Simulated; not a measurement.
# Sn16Sc12Ir4, a composed functional: a self-consistent calculation at fixed positions

Program: an electronic-structure code (development build), plane waves with its own PAW datasets. The cell is disordered. It was generated, and needn't be a real material.

## Input

Lengths are in Å, energies in eV and positions fractional. Keys for the starting density, mixing and convergence are left out.

```yaml
crystal:
  lattice:
    - [9.356381, 1.520095, 0.724193]
    - [-1.483184, 7.320631, -0.653281]
    - [0.173286, -2.069172, 10.447324]
  atoms:
    - { symbol: Sn, position: [0.630024, 0.783744, 0.429717] }
    - { symbol: Sn, position: [0.612842, 0.431993, 0.45371] }
    - { symbol: Sn, position: [0.09406, 0.570213, 0.846248] }
    - { symbol: Sn, position: [0.011187, 0.331575, 0.560596] }
    - { symbol: Sn, position: [0.422524, 0.563613, 0.310336] }
    - { symbol: Sn, position: [0.047276, 0.953116, 0.907608] }
    - { symbol: Sn, position: [0.350346, 0.429661, 0.845163] }
    - { symbol: Sn, position: [0.631855, 0.797943, 0.671021] }
    - { symbol: Sn, position: [0.695139, 0.940993, 0.977905] }
    - { symbol: Sn, position: [0.626522, 0.180533, 0.213782] }
    - { symbol: Sn, position: [0.81555, 0.526999, 0.995785] }
    - { symbol: Sn, position: [0.077987, 0.200771, 0.762179] }
    - { symbol: Sn, position: [0.816719, 0.079358, 0.801195] }
    - { symbol: Sn, position: [0.345451, 0.899684, 0.297837] }
    - { symbol: Sn, position: [0.501763, 0.057012, 0.843379] }
    - { symbol: Sn, position: [0.097943, 0.37372, 0.020279] }
    - { symbol: Sc, position: [0.634099, 0.260981, 0.67328] }
    - { symbol: Sc, position: [0.256994, 0.234862, 0.191894] }
    - { symbol: Sc, position: [0.074374, 0.774399, 0.114213] }
    - { symbol: Sc, position: [0.519102, 0.379494, 0.048385] }
    - { symbol: Sc, position: [0.838178, 0.598928, 0.738051] }
    - { symbol: Sc, position: [0.33898, 0.063667, 0.627162] }
    - { symbol: Sc, position: [0.374972, 0.866787, 0.020381] }
    - { symbol: Sc, position: [0.977332, 0.861342, 0.581494] }
    - { symbol: Sc, position: [0.930799, 0.159713, 0.166169] }
    - { symbol: Sc, position: [0.614895, 0.772756, 0.170717] }
    - { symbol: Sc, position: [0.309315, 0.361844, 0.488] }
    - { symbol: Sc, position: [0.121344, 0.605389, 0.339937] }
    - { symbol: Ir, position: [0.089224, 0.050863, 0.359202] }
    - { symbol: Ir, position: [0.753872, 0.106295, 0.411158] }
    - { symbol: Ir, position: [0.791745, 0.517602, 0.254371] }
    - { symbol: Ir, position: [0.285555, 0.773591, 0.752608] }
kpoints:
  mp_grid: { grid: [2, 3, 2], shift: [0.0, 0.5, 0.0] }
magnetization:
  spin_polarized: false
scf:
  occupations: { method: fermi_dirac }
  lower_state_search: "off"
hamiltonian:
  pseudopotentials: { kind: paw }
  xc: { exchange: { rpbe: 0.4, b88: 0.6 }, correlation: lyp }
basis:
  ecutwfc: 420
```

## Result

- Free energy: -170063.6524 eV per cell, -5314.4891 eV per atom (its zero depends on the PAW datasets)
- Energy extrapolated to zero smearing: -170063.1750 eV per cell
- Valence electrons: 424
- k-points at the start of the run: 8
- Spin: not polarised

Electrons near each atom are the smooth valence density's integral over a sphere (radii in Å: Sn 1.40, Sc 1.40, Ir 1.40). The spheres may overlap, only waves up to 11 Å⁻¹ are summed, and the values aren't ionic charges.

| Atom | Electrons |
|---|---|
| Sn 1 | 12.66 |
| Sn 2 | 12.55 |
| Sn 3 | 12.75 |
| Sn 4 | 12.43 |
| Sn 5 | 12.69 |
| Sn 6 | 12.50 |
| Sn 7 | 12.41 |
| Sn 8 | 12.62 |
| Sn 9 | 12.64 |
| Sn 10 | 12.56 |
| Sn 11 | 12.41 |
| Sn 12 | 12.75 |
| Sn 13 | 12.67 |
| Sn 14 | 12.51 |
| Sn 15 | 12.70 |
| Sn 16 | 12.59 |
| Sc 17 | 9.59 |
| Sc 18 | 9.64 |
| Sc 19 | 9.66 |
| Sc 20 | 9.67 |
| Sc 21 | 9.70 |
| Sc 22 | 9.57 |
| Sc 23 | 9.60 |
| Sc 24 | 9.48 |
| Sc 25 | 9.58 |
| Sc 26 | 9.78 |
| Sc 27 | 9.53 |
| Sc 28 | 9.49 |
| Ir 29 | 15.87 |
| Ir 30 | 15.85 |
| Ir 31 | 15.85 |
| Ir 32 | 15.85 |

Long-wave Fourier components of the smooth valence density, as its integral over the cell times exp(-iG·r), in electrons:

| h k l | d, Å | Re | Im |
|---|---|---|---|
| 0 0 1 | 10.218 | 8.87 | -2.07 |
| 1 0 0 | 9.486 | 2.54 | 10.3 |
| 0 1 0 | 7.198 | 14.0 | -9.26 |
| 1 0 1 | 7.129 | 24.3 | 7.34 |
| 0 1 -1 | 6.842 | 0.88 | -6.37 |
| 1 0 -1 | 6.788 | -0.99 | -24.2 |
| 1 -1 0 | 5.818 | -4.79 | 17.9 |
| 1 -1 1 | 5.718 | -30.7 | -15.0 |
| 1 1 0 | 5.654 | 0.84 | -10.4 |
| 1 1 -1 | 5.395 | 4.83 | 33.0 |
| 0 1 1 | 5.242 | -5.06 | 21.2 |
| 0 0 2 | 5.109 | -32.3 | 33.4 |
| 0 1 -2 | 4.846 | -3.78 | -12.8 |
| 2 0 0 | 4.743 | -6.36 | -36.1 |

This state isn't known to be the ground state.
